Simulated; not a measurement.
# Ba2P2Ag2HgO2La2, r2SCAN: a self-consistent calculation at fixed positions

Program: an electronic-structure code (development build), plane waves with its own PAW datasets. The cell is a stack of two films. It was generated, and needn't be a real material.

## Input

Lengths are in Å, energies in eV and positions fractional. Keys for the starting density, mixing and convergence are left out.

```yaml
crystal:
  lattice:
    - [4.12045, 0.144013, -0.05112]
    - [1.774808, -8.283156, 0.115641]
    - [-0.100849, -0.140553, 8.247477]
  atoms:
    - { symbol: Ba, position: [0.234993, 0.713651, 0.393254] }
    - { symbol: Ba, position: [0.439145, 0.294616, 0.141603] }
    - { symbol: P, position: [0.606406, 0.959491, 0.362707] }
    - { symbol: P, position: [0.872102, 0.444447, 0.447698] }
    - { symbol: Ag, position: [0.818127, 0.553968, 0.094387] }
    - { symbol: Ag, position: [0.092196, 0.027707, 0.185738] }
    - { symbol: Hg, position: [0.368731, 0.470371, 0.762688] }
    - { symbol: O, position: [0.484811, 0.224315, 0.8046] }
    - { symbol: O, position: [0.208926, 0.737798, 0.708922] }
    - { symbol: La, position: [0.651709, 0.881816, 0.860338] }
    - { symbol: La, position: [0.057917, 0.095871, 0.626867] }
kpoints:
  mp_grid: { grid: [5, 2, 3], shift: [0.5, 0.0, 0.0] }
magnetization:
  spin_polarized: false
scf:
  occupations: { method: fermi_dirac }
  lower_state_search: "off"
hamiltonian:
  pseudopotentials: { kind: paw }
  xc: r2scan
basis:
  ecutwfc: 500
```

## Result

- Free energy: -56152.8551 eV per cell, -5104.8050 eV per atom (its zero depends on the PAW datasets)
- Energy extrapolated to zero smearing: -56152.7832 eV per cell
- Valence electrons: 122
- k-points at the start of the run: 16
- Spin: not polarised

Electrons near each atom are the smooth valence density's integral over a sphere (radii in Å: Ba 1.40, P 1.39, Ag 1.40, Hg 1.40, O 0.95, La 1.40). The spheres may overlap, only waves up to 11 Å⁻¹ are summed, and the values aren't ionic charges.

| Atom | Electrons |
|---|---|
| Ba 1 | 7.50 |
| Ba 2 | 7.43 |
| P 3 | 4.56 |
| P 4 | 4.27 |
| Ag 5 | 18.06 |
| Ag 6 | 18.18 |
| Hg 7 | 18.53 |
| O 8 | 5.59 |
| O 9 | 5.55 |
| La 10 | 8.10 |
| La 11 | 8.13 |

Long-wave Fourier components of the smooth valence density, as its integral over the cell times exp(-iG·r), in electrons:

| h k l | d, Å | Re | Im |
|---|---|---|---|
| 0 1 0 | 8.337 | -6.67 | 0.21 |
| 0 0 1 | 8.242 | 14.7 | 0.40 |
| 0 1 1 | 5.959 | -5.49 | -15.6 |
| 0 1 -1 | 5.768 | -9.16 | 10.4 |
| 0 2 0 | 4.168 | 28.6 | -7.39 |
| 0 0 2 | 4.121 | -27.4 | -16.8 |
| 1 0 0 | 4.058 | 2.14 | -11.8 |
| 1 1 0 | 3.931 | 10.2 | 0.18 |
| 0 2 1 | 3.770 | 0.97 | -11.2 |
| 0 1 2 | 3.743 | -11.4 | 7.66 |
| 1 0 -1 | 3.685 | -13.4 | 34.0 |
| 0 2 -1 | 3.672 | 22.6 | 7.65 |
| 0 1 -2 | 3.647 | 2.41 | 4.71 |
| 1 0 1 | 3.597 | 9.59 | -10.6 |

This state isn't known to be the ground state.
